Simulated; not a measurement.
# CrS2Li, a composed functional: a self-consistent calculation at fixed positions

Program: an electronic-structure code (development build), plane waves with its own PAW datasets. The cell is strained, with displaced atoms. It was generated, and needn't be a real material.

## Input

Lengths are in Å, energies in eV and positions fractional. Keys for the starting density, mixing and convergence are left out.

```yaml
crystal:
  lattice:
    - [1.72013, 3.079068, 0.051552]
    - [-1.826109, 3.140255, 0.04589]
    - [0.009863, 0.097997, 6.133881]
  atoms:
    - { symbol: Cr, position: [0.989246, 0.010473, 0.002287], spin: 3.0 }
    - { symbol: S, position: [0.328304, 0.339499, 0.226923] }
    - { symbol: S, position: [0.659367, 0.66845, 0.777389] }
    - { symbol: Li, position: [0.994894, 0.998722, 0.492416] }
kpoints:
  mp_grid: { grid: [4, 4, 2], shift: [0, 0, 0] }
magnetization:
  spin_polarized: true
scf:
  occupations: { method: fermi_dirac, width: 0.0984 }
hamiltonian:
  pseudopotentials: { kind: paw }
  xc: { preset: r2scan0, exx: 0.059 }
basis:
  ecutwfc: 500
```

## Result

The hybrid ran on the mesh above. Its free energy and density were then corrected to a 6×6×3 mesh, by adding the change that an r2SCAN run showed between the two meshes.

- Free energy: -5404.0992 eV per cell, -1351.0248 eV per atom (its zero depends on the PAW datasets)
- Valence electrons: 29
- k-points at the start of the run: 20
- Spin: collinear
- Total spin moment of the cell: about 3.0 μB

Electrons near each atom are the smooth valence density's integral over a sphere (radii in Å: Cr 1.40, S 1.32, Li 1.40). The spheres may overlap, only waves up to 11 Å⁻¹ are summed, and the values aren't ionic charges. The spin moments are the program's own, from other spheres that don't overlap.

| Atom | Electrons | Spin moment, μB |
|---|---|---|
| Cr 1 | 13.17 | 2.86 |
| S 2 | 5.43 | -0.08 |
| S 3 | 5.41 | -0.09 |
| Li 4 | 2.63 | 0.00 |

Long-wave Fourier components of the smooth valence density, as the integral over the cell of the density times exp(-iG·r), in electrons:

| h k l | d, Å | Re | Im |
|---|---|---|---|
| 0 0 1 | 6.132 | 11.5 | -0.32 |
| 0 1 0 | 3.126 | 8.48 | -0.54 |
| 1 1 0 | 3.107 | 8.65 | 0.06 |
| 0 0 2 | 3.066 | 6.01 | 0.06 |
| 1 0 0 | 3.034 | 8.43 | 0.58 |
| 1 1 1 | 2.808 | 10.9 | -0.27 |
| 0 1 1 | 2.799 | 2.75 | -0.65 |
| 0 1 -1 | 2.771 | 10.6 | -0.42 |
| 1 0 1 | 2.740 | 2.85 | 0.23 |
| 1 1 -1 | 2.737 | 2.81 | 0.04 |
| 1 0 -1 | 2.699 | 10.2 | 0.91 |
| 1 1 2 | 2.218 | 10.7 | -0.01 |
| 0 1 2 | 2.202 | 9.29 | -0.55 |
| 1 0 2 | 2.177 | 9.21 | 0.49 |

This state isn't known to be the ground state. The atoms' spin moments are those before the correction to the finer mesh. A hybrid can settle in a wrong state on a partly filled d or f shell, so these values are doubtful.
